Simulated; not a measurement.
# Au2Ge2Yb, a composed functional: a self-consistent calculation at fixed positions

Program: an electronic-structure code (development build), plane waves with its own PAW datasets. The cell is a known structure type with other elements put in, at an estimated volume. It was generated, and needn't be a real material.

## Input

Lengths are in Å, energies in eV and positions fractional. Keys for the starting density, mixing and convergence are left out.

```yaml
crystal:
  lattice:
    - [0.0, 4.266463, 0.0]
    - [4.266463, 0.0, 0.0]
    - [2.133231, 2.133231, -5.128067]
  atoms:
    - { symbol: Au, position: [0.75, 0.25, 0.5] }
    - { symbol: Au, position: [0.25, 0.75, 0.5] }
    - { symbol: Ge, position: [0.375, 0.375, 0.25] }
    - { symbol: Ge, position: [0.625, 0.625, 0.75] }
    - { symbol: Yb, position: [0.0, 0.0, 0.0] }
kpoints:
  mp_grid: { grid: [3, 3, 2], shift: [0, 0, 0] }
magnetization:
  spin_polarized: false
scf:
  occupations: { method: fermi_dirac }
hamiltonian:
  pseudopotentials: { kind: paw }
  xc:
    exchange: pbe
    correlation: pbe
    exx: { coeff: 0.44, omega: 0.112 }
basis:
  ecutwfc: 420
```

## Result

The hybrid ran on the mesh above. Its free energy and density were then corrected to a 5×5×4 mesh, by adding the change that a PBE run showed between the two meshes.

- Free energy: -48697.5956 eV per cell, -9739.5191 eV per atom (its zero depends on the PAW datasets)
- Valence electrons: 90
- k-points at the start of the run: 8
- Spin: not polarised

Electrons near each atom are the smooth valence density's integral over a sphere (radii in Å: Au 1.40, Ge 1.40, Yb 1.40). The spheres may overlap, only waves up to 11 Å⁻¹ are summed, and the values aren't ionic charges.

| Atom | Electrons |
|---|---|
| Au 1 | 18.22 |
| Au 2 | 18.22 |
| Ge 3 | 13.34 |
| Ge 4 | 13.34 |
| Yb 5 | 22.10 |

Long-wave Fourier components of the smooth valence density, as its integral over the cell times exp(-iG·r), in electrons:

| h k l | d, Å | Re | Im |
|---|---|---|---|
| 0 0 1 | 5.128 | -11.2 | 0.00 |
| 0 1 0 | 3.939 | 3.29 | 0.00 |
| 1 0 0 | 3.939 | 3.29 | 0.00 |
| 0 1 1 | 3.939 | 3.29 | 0.00 |
| 1 0 1 | 3.939 | 3.29 | 0.00 |
| 1 1 1 | 3.017 | 12.3 | 0.00 |
| 1 -1 0 | 3.017 | 12.3 | 0.00 |
| 0 1 2 | 2.668 | 28.1 | 0.00 |
| 0 1 -1 | 2.668 | 28.1 | 0.00 |
| 1 0 2 | 2.668 | 28.1 | 0.00 |
| 1 0 -1 | 2.668 | 28.1 | 0.00 |
| 1 1 2 | 2.600 | 35.5 | 0.00 |
| 1 1 0 | 2.600 | 35.5 | 0.00 |
| 1 -1 1 | 2.600 | 35.5 | 0.00 |

This state isn't known to be the ground state.
